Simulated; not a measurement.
# La4Se8V4O4, PBE: a self-consistent calculation at fixed positions

Program: an electronic-structure code (development build), plane waves with its own PAW datasets. The cell is strained, with displaced atoms. It was generated, and needn't be a real material.

## Input

Lengths are in Å, energies in eV and positions fractional. Keys for the starting density, mixing and convergence are left out.

```yaml
crystal:
  lattice:
    - [-0.044782, 7.673365, 0.033851]
    - [6.189493, -1.952086, -0.074787]
    - [0.102942, 3.799773, -8.654493]
  atoms:
    - { symbol: La, position: [0.200054, 0.423244, 0.799787] }
    - { symbol: La, position: [0.732778, 0.476593, 0.807939] }
    - { symbol: La, position: [0.30805, 0.579705, 0.181618] }
    - { symbol: La, position: [0.779969, 0.54241, 0.195449] }
    - { symbol: Se, position: [0.064639, 0.928308, 0.809925] }
    - { symbol: Se, position: [0.58049, 0.86558, 0.78973] }
    - { symbol: Se, position: [0.393436, 0.101379, 0.204101] }
    - { symbol: Se, position: [0.958324, 0.118764, 0.193198] }
    - { symbol: Se, position: [0.028811, 0.30607, 0.537056] }
    - { symbol: Se, position: [0.595272, 0.279118, 0.499711] }
    - { symbol: Se, position: [0.456965, 0.739317, 0.475201] }
    - { symbol: Se, position: [0.957771, 0.688467, 0.469356] }
    - { symbol: V, position: [0.262444, 0.978916, 0.985916] }
    - { symbol: V, position: [0.764463, 0.001783, 0.00953] }
    - { symbol: V, position: [0.28152, 0.994039, 0.477005] }
    - { symbol: V, position: [0.735182, 0.981478, 0.515273] }
    - { symbol: O, position: [0.362381, 0.341019, 0.935743] }
    - { symbol: O, position: [0.875613, 0.301984, 0.937715] }
    - { symbol: O, position: [0.13675, 0.690118, 0.0497] }
    - { symbol: O, position: [0.644463, 0.667402, 0.081967] }
kpoints:
  mp_grid: { grid: [3, 3, 2], shift: [0.0, 0.0, 0.5] }
magnetization:
  spin_polarized: false
scf:
  occupations: { method: fermi_dirac, width: 0.0582 }
  lower_state_search: "off"
hamiltonian:
  pseudopotentials: { kind: paw }
  xc: pbe
basis:
  ecutwfc: 420
```

## Result

- Free energy: -82695.1833 eV per cell, -4134.7592 eV per atom (its zero depends on the PAW datasets)
- Energy extrapolated to zero smearing: -82695.0093 eV per cell
- Valence electrons: 248
- k-points at the start of the run: 9
- Spin: not polarised

Electrons near each atom are the smooth valence density's integral over a sphere (radii in Å: La 1.40, Se 1.40, V 1.40, O 0.95). The spheres may overlap, only waves up to 11 Å⁻¹ are summed, and the values aren't ionic charges.

| Atom | Electrons |
|---|---|
| La 1 | 8.28 |
| La 2 | 8.17 |
| La 3 | 8.21 |
| La 4 | 8.30 |
| Se 5 | 15.12 |
| Se 6 | 15.10 |
| Se 7 | 15.10 |
| Se 8 | 15.01 |
| Se 9 | 15.02 |
| Se 10 | 15.06 |
| Se 11 | 15.17 |
| Se 12 | 15.02 |
| V 13 | 12.27 |
| V 14 | 12.17 |
| V 15 | 11.96 |
| V 16 | 12.07 |
| O 17 | 5.63 |
| O 18 | 5.72 |
| O 19 | 5.70 |
| O 20 | 5.76 |

Long-wave Fourier components of the smooth valence density, as its integral over the cell times exp(-iG·r), in electrons:

| h k l | d, Å | Re | Im |
|---|---|---|---|
| 0 0 1 | 8.669 | -6.15 | -1.81 |
| 1 0 0 | 6.733 | 3.32 | 2.34 |
| 1 0 1 | 6.730 | 0.25 | -3.60 |
| 0 1 0 | 6.176 | 35.9 | 2.94 |
| 1 -1 0 | 5.405 | -5.01 | 3.37 |
| 1 -1 1 | 5.331 | 6.67 | 2.89 |
| 0 1 1 | 5.091 | 0.61 | -0.77 |
| 0 1 -1 | 4.972 | 16.4 | -0.33 |
| 1 0 -1 | 4.534 | 10.1 | -10.9 |
| 1 0 2 | 4.531 | 3.98 | 3.08 |
| 0 0 2 | 4.335 | 42.6 | 3.21 |
| 1 -1 -1 | 4.087 | 26.7 | -2.67 |
| 1 1 1 | 4.036 | 7.67 | -2.63 |
| 1 1 0 | 4.006 | -3.44 | -16.9 |

This state isn't known to be the ground state.
